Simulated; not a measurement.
# NH3, PBE: a self-consistent calculation at fixed positions

Program: an electronic-structure code (development build), plane waves with its own PAW datasets. The system is an isolated atom, molecule or cluster in a periodic box.

## Input

Lengths are in Å, energies in eV and positions fractional. Keys for the starting density, mixing and convergence are left out.

```yaml
crystal:
  lattice:
    - [12.208418, 0.0, 0.0]
    - [0.0, 12.720034, 0.0]
    - [0.0, 0.0, 12.711342]
  atoms:
    - { symbol: "N", position: [0.53610328, 0.522156552, 0.521557404] }
    - { symbol: H, position: [0.46389672, 0.554761793, 0.554457322] }
    - { symbol: H, position: [0.52366381, 0.535123945, 0.445542678] }
    - { symbol: H, position: [0.534377947, 0.445238207, 0.533669473] }
kpoints:
  mp_grid: { grid: [1, 1, 1], shift: [0.0, 0.0, 0.0] }
magnetization:
  spin_polarized: false
scf:
  occupations: { method: fermi_dirac }
  lower_state_search: "off"
hamiltonian:
  pseudopotentials: { kind: paw }
  xc: pbe
basis:
  ecutwfc: 420
```

## Result

- Free energy: -432.5512 eV per cell, -108.1378 eV per atom (its zero depends on the PAW datasets)
- Energy extrapolated to zero smearing: -432.5512 eV per cell
- Valence electrons: 8
- k-points at the start of the run: 1
- Spin: not polarised

Electrons near each atom are the smooth valence density's integral over a sphere (radii in Å: N 1.02, H 0.66). The spheres may overlap, only waves up to 11 Å⁻¹ are summed, and the values aren't ionic charges.

| Atom | Electrons |
|---|---|
| N 1 | 5.45 |
| H 2 | 0.89 |
| H 3 | 1.01 |
| H 4 | 1.01 |

Long-wave Fourier components of the smooth valence density, as its integral over the cell times exp(-iG·r), in electrons:

| h k l | d, Å | Re | Im |
|---|---|---|---|
| 0 1 0 | 12.720 | -7.63 | 0.95 |
| 0 0 1 | 12.711 | -7.64 | 0.91 |
| 1 0 0 | 12.208 | -7.57 | 1.35 |
| 0 1 1 | 8.991 | 7.20 | -1.76 |
| 0 1 -1 | 8.991 | 7.39 | -0.03 |
| 1 1 0 | 8.808 | 7.11 | -2.19 |
| 1 -1 0 | 8.808 | 7.34 | -0.41 |
| 1 0 1 | 8.805 | 7.10 | -2.16 |
| 1 0 -1 | 8.805 | 7.36 | -0.45 |
| 1 1 1 | 7.240 | -6.59 | 2.91 |
| 1 1 -1 | 7.240 | -7.00 | 1.28 |
| 1 -1 1 | 7.240 | -6.98 | 1.21 |
| 1 -1 -1 | 7.240 | -7.06 | -0.40 |
| 0 2 0 | 6.360 | 6.64 | -1.72 |

This state isn't known to be the ground state.
